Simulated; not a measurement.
# O8La4AuLi, PBE: a self-consistent calculation at fixed positions

Program: an electronic-structure code (development build), plane waves with its own PAW datasets. The cell is strained, with displaced atoms. It was generated, and needn't be a real material.

## Input

Lengths are in Å, energies in eV and positions fractional. Keys for the starting density, mixing and convergence are left out.

```yaml
crystal:
  lattice:
    - [-5.78493, -0.077897, 0.087902]
    - [-0.077815, -5.443914, 0.116062]
    - [-0.056081, 2.596407, 6.201547]
  atoms:
    - { symbol: O, position: [0.752945, 0.736347, 0.985077] }
    - { symbol: O, position: [0.277424, 0.245409, 0.996458] }
    - { symbol: O, position: [0.794198, 0.218424, 0.986787] }
    - { symbol: O, position: [0.243745, 0.745006, 0.984106] }
    - { symbol: La, position: [0.006656, 0.119275, 0.276051] }
    - { symbol: La, position: [0.028197, 0.877551, 0.722761] }
    - { symbol: La, position: [0.525763, 0.366829, 0.714247] }
    - { symbol: La, position: [0.462271, 0.668438, 0.303312] }
    - { symbol: Au, position: [0.511048, 0.003935, 0.018341] }
    - { symbol: O, position: [0.757325, 0.998249, 0.502364] }
    - { symbol: O, position: [0.236452, 0.494382, 0.512564] }
    - { symbol: O, position: [0.243281, 0.016236, 0.518275] }
    - { symbol: O, position: [0.755426, 0.491441, 0.483885] }
    - { symbol: Li, position: [0.007456, 0.51805, 0.998566] }
kpoints:
  mp_grid: { grid: [3, 4, 3], shift: [0.0, 0.0, 0.0] }
magnetization:
  spin_polarized: false
scf:
  occupations: { method: fermi_dirac }
  lower_state_search: "off"
hamiltonian:
  pseudopotentials: { kind: paw }
  xc: pbe
basis:
  ecutwfc: 420
```

## Result

- Free energy: -42909.9311 eV per cell, -3064.9951 eV per atom (its zero depends on the PAW datasets)
- Energy extrapolated to zero smearing: -42909.9254 eV per cell
- Valence electrons: 114
- k-points at the start of the run: 19
- Spin: not polarised

Electrons near each atom are the smooth valence density's integral over a sphere (radii in Å: O 0.95, La 1.40, Au 1.40, Li 1.40). The spheres may overlap, only waves up to 11 Å⁻¹ are summed, and the values aren't ionic charges.

| Atom | Electrons |
|---|---|
| O 1 | 5.72 |
| O 2 | 5.73 |
| O 3 | 5.65 |
| O 4 | 5.69 |
| La 5 | 8.33 |
| La 6 | 8.45 |
| La 7 | 8.33 |
| La 8 | 8.34 |
| Au 9 | 18.40 |
| O 10 | 5.69 |
| O 11 | 5.69 |
| O 12 | 5.77 |
| O 13 | 5.65 |
| Li 14 | 3.56 |

Long-wave Fourier components of the smooth valence density, as the integral over the cell of the density times exp(-iG·r), in electrons:

| h k l | d, Å | Re | Im |
|---|---|---|---|
| 0 0 1 | 6.253 | 11.3 | 0.69 |
| 1 0 0 | 5.781 | -11.5 | -1.34 |
| 0 1 0 | 5.064 | 16.0 | 0.02 |
| 0 1 -1 | 4.915 | 13.4 | 2.41 |
| 1 0 1 | 4.309 | -11.4 | 2.73 |
| 1 0 -1 | 4.184 | -10.8 | -0.35 |
| 1 1 0 | 3.881 | 1.03 | 0.49 |
| 1 1 -1 | 3.768 | -3.81 | -0.63 |
| 1 -1 0 | 3.741 | -2.67 | 0.97 |
| 1 -1 1 | 3.721 | -0.48 | 2.48 |
| 0 1 1 | 3.376 | 11.9 | -1.47 |
| 0 1 -2 | 3.246 | 11.6 | 3.29 |
| 0 0 2 | 3.127 | 34.8 | -0.22 |
| 1 1 1 | 2.968 | -25.7 | 4.67 |

This state isn't known to be the ground state.
